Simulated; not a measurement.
# K2Ba2Ag2, PBE: a self-consistent calculation at fixed positions

Program: an electronic-structure code (development build), plane waves with its own PAW datasets. The cell is a known structure type with other elements put in, at an estimated volume. It was generated, and needn't be a real material.

## Input

Lengths are in Å, energies in eV and positions fractional. Keys for the starting density, mixing and convergence are left out.

```yaml
crystal:
  lattice:
    - [4.996878, 0.0, 0.0]
    - [0.0, 4.996878, 0.0]
    - [0.0, 0.0, 8.766396]
  atoms:
    - { symbol: K, position: [0.0, 0.5, 0.656] }
    - { symbol: K, position: [0.5, 0.0, 0.344] }
    - { symbol: Ba, position: [0.0, 0.5, 0.196] }
    - { symbol: Ba, position: [0.5, 0.0, 0.804] }
    - { symbol: Ag, position: [0.0, 0.0, 0.0] }
    - { symbol: Ag, position: [0.5, 0.5, 0.0] }
kpoints:
  mp_grid: { grid: [4, 4, 2], shift: [0.5, 0.5, 0.5] }
magnetization:
  spin_polarized: false
scf:
  occupations: { method: cold, width: 0.0241 }
  lower_state_search: "off"
hamiltonian:
  pseudopotentials: { kind: paw }
  xc: pbe
basis:
  ecutwfc: 420
```

## Result

- Free energy: -30154.3478 eV per cell, -5025.7246 eV per atom (its zero depends on the PAW datasets)
- Energy extrapolated to zero smearing: -30154.3483 eV per cell
- Valence electrons: 76
- k-points at the start of the run: 3
- Spin: not polarised

Electrons near each atom are the smooth valence density's integral over a sphere (radii in Å: K 1.40, Ba 1.40, Ag 1.40). The spheres may overlap, only waves up to 11 Å⁻¹ are summed, and the values aren't ionic charges.

| Atom | Electrons |
|---|---|
| K 1 | 7.86 |
| K 2 | 7.86 |
| Ba 3 | 7.45 |
| Ba 4 | 7.45 |
| Ag 5 | 18.12 |
| Ag 6 | 18.12 |

Long-wave Fourier components of the smooth valence density, as its integral over the cell times exp(-iG·r), in electrons:

| h k l | d, Å | Re | Im |
|---|---|---|---|
| 0 0 1 | 8.766 | 32.8 | 0.00 |
| 0 0 2 | 4.383 | 17.5 | 0.00 |
| 0 1 1 | 4.341 | 0.00 | -0.17 |
| 0 1 -1 | 4.341 | 0.00 | 0.17 |
| 1 0 1 | 4.341 | 0.00 | 0.17 |
| 1 0 -1 | 4.341 | 0.00 | -0.17 |
| 1 1 0 | 3.533 | 7.80 | 0.00 |
| 1 -1 0 | 3.533 | 7.80 | 0.00 |
| 0 1 2 | 3.295 | 0.00 | 15.0 |
| 0 1 -2 | 3.295 | 0.00 | -15.0 |
| 1 0 2 | 3.295 | 0.00 | -15.0 |
| 1 0 -2 | 3.295 | 0.00 | 15.0 |
| 1 1 1 | 3.277 | 30.1 | 0.00 |
| 1 1 -1 | 3.277 | 30.1 | 0.00 |

This state isn't known to be the ground state.
